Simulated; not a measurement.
# PbBC4N4, revPBE: a self-consistent calculation at fixed positions

Program: an electronic-structure code (development build), plane waves with its own PAW datasets. The cell is a known structure type with other elements put in, at an estimated volume. It was generated, and needn't be a real material.

## Input

Lengths are in Å, energies in eV and positions fractional. Keys for the starting density, mixing and convergence are left out.

```yaml
crystal:
  lattice:
    - [5.789504, 0.0, 0.0]
    - [0.0, 5.789504, 0.0]
    - [0.0, 0.0, 5.789504]
  atoms:
    - { symbol: Pb, position: [0.5, 0.5, 0.5] }
    - { symbol: B, position: [0.0, 0.0, 0.0] }
    - { symbol: C, position: [0.83125, 0.16875, 0.16875] }
    - { symbol: C, position: [0.16875, 0.16875, 0.83125] }
    - { symbol: C, position: [0.16875, 0.83125, 0.16875] }
    - { symbol: C, position: [0.83125, 0.83125, 0.83125] }
    - { symbol: "N", position: [0.7101, 0.2899, 0.2899] }
    - { symbol: "N", position: [0.2899, 0.2899, 0.7101] }
    - { symbol: "N", position: [0.2899, 0.7101, 0.2899] }
    - { symbol: "N", position: [0.7101, 0.7101, 0.7101] }
kpoints:
  mp_grid: { grid: [3, 3, 3], shift: [0.0, 0.0, 0.0] }
magnetization:
  spin_polarized: false
scf:
  occupations: { method: fermi_dirac }
  lower_state_search: "off"
hamiltonian:
  pseudopotentials: { kind: paw }
  xc: revpbe
basis:
  ecutwfc: 420
```

## Result

- Free energy: -14613.7657 eV per cell, -1461.3766 eV per atom (its zero depends on the PAW datasets)
- Energy extrapolated to zero smearing: -14613.6702 eV per cell
- Valence electrons: 53
- k-points at the start of the run: 4
- Spin: not polarised

Electrons near each atom are the smooth valence density's integral over a sphere (radii in Å: Pb 1.40, B 1.15, C 1.06, N 1.02). The spheres may overlap, only waves up to 11 Å⁻¹ are summed, and the values aren't ionic charges.

| Atom | Electrons |
|---|---|
| Pb 1 | 12.48 |
| B 2 | 3.33 |
| C 3 | 4.44 |
| C 4 | 4.44 |
| C 5 | 4.44 |
| C 6 | 4.44 |
| N 7 | 5.29 |
| N 8 | 5.29 |
| N 9 | 5.29 |
| N 10 | 5.29 |

Long-wave Fourier components of the smooth valence density, as its integral over the cell times exp(-iG·r), in electrons:

| h k l | d, Å | Re | Im |
|---|---|---|---|
| 0 0 1 | 5.790 | -6.99 | 0.00 |
| 0 1 0 | 5.790 | -6.99 | 0.00 |
| 1 0 0 | 5.790 | -6.99 | 0.00 |
| 0 1 1 | 4.094 | 15.3 | 0.00 |
| 0 1 -1 | 4.094 | 15.3 | 0.00 |
| 1 0 1 | 4.094 | 15.3 | 0.00 |
| 1 0 -1 | 4.094 | 15.3 | 0.00 |
| 1 1 0 | 4.094 | 15.3 | 0.00 |
| 1 -1 0 | 4.094 | 15.3 | 0.00 |
| 1 1 1 | 3.343 | -5.84 | -19.9 |
| 1 1 -1 | 3.343 | -5.84 | 19.9 |
| 1 -1 1 | 3.343 | -5.84 | 19.9 |
| 1 -1 -1 | 3.343 | -5.84 | -19.9 |
| 0 0 2 | 2.895 | -7.39 | 0.00 |

This state isn't known to be the ground state.
